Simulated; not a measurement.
# Gd3NIn, BLYP: a self-consistent calculation at fixed positions

Program: an electronic-structure code (development build), plane waves with its own PAW datasets. The cell matches entry 1533897 of the Crystallography Open Database, at 1.048 times its volume per atom.

## Input

Lengths are in Å, energies in eV and positions fractional. Keys for the starting density, mixing and convergence are left out.

```yaml
crystal:
  lattice:
    - [4.939407, 0.0, 0.0]
    - [0.0, 4.939407, 0.0]
    - [0.0, 0.0, 4.939407]
  atoms:
    - { symbol: Gd, position: [0.5, 0.5, 0.0] }
    - { symbol: Gd, position: [0.0, 0.5, 0.5] }
    - { symbol: Gd, position: [0.5, 0.0, 0.5] }
    - { symbol: "N", position: [0.5, 0.5, 0.5] }
    - { symbol: In, position: [0.0, 0.0, 0.0] }
kpoints:
  mp_grid: { grid: [4, 4, 4], shift: [0.0, 0.0, 0.0] }
magnetization:
  spin_polarized: false
scf:
  occupations: { method: fermi_dirac, width: 0.0157 }
  lower_state_search: "off"
hamiltonian:
  pseudopotentials: { kind: paw }
  xc: blyp
basis:
  ecutwfc: 420
```

## Result

- Free energy: -34042.9952 eV per cell, -6808.5990 eV per atom (its zero depends on the PAW datasets)
- Energy extrapolated to zero smearing: -34042.9761 eV per cell
- Valence electrons: 72
- k-points at the start of the run: 10
- Spin: not polarised

Electrons near each atom are the smooth valence density's integral over a sphere (radii in Å: Gd 1.40, N 1.02, In 1.40). The spheres may overlap, only waves up to 11 Å⁻¹ are summed, and the values aren't ionic charges.

| Atom | Electrons |
|---|---|
| Gd 1 | 15.91 |
| Gd 2 | 15.91 |
| Gd 3 | 15.91 |
| N 4 | 4.83 |
| In 5 | 11.58 |

Long-wave Fourier components of the smooth valence density, as its integral over the cell times exp(-iG·r), in electrons:

| h k l | d, Å | Re | Im |
|---|---|---|---|
| 0 0 1 | 4.939 | -8.25 | 0.00 |
| 0 1 0 | 4.939 | -8.25 | 0.00 |
| 1 0 0 | 4.939 | -8.25 | 0.00 |
| 0 1 1 | 3.493 | 0.71 | 0.00 |
| 0 1 -1 | 3.493 | 0.71 | 0.00 |
| 1 0 1 | 3.493 | 0.71 | 0.00 |
| 1 0 -1 | 3.493 | 0.71 | 0.00 |
| 1 1 0 | 3.493 | 0.71 | 0.00 |
| 1 -1 0 | 3.493 | 0.71 | 0.00 |
| 1 1 1 | 2.852 | 34.1 | 0.00 |
| 1 1 -1 | 2.852 | 34.1 | 0.00 |
| 1 -1 1 | 2.852 | 34.1 | 0.00 |
| 1 -1 -1 | 2.852 | 34.1 | 0.00 |
| 0 0 2 | 2.470 | 35.4 | 0.00 |

A later search on this cell and these settings reached a state 115 meV per atom lower, so the state above isn't the ground state.
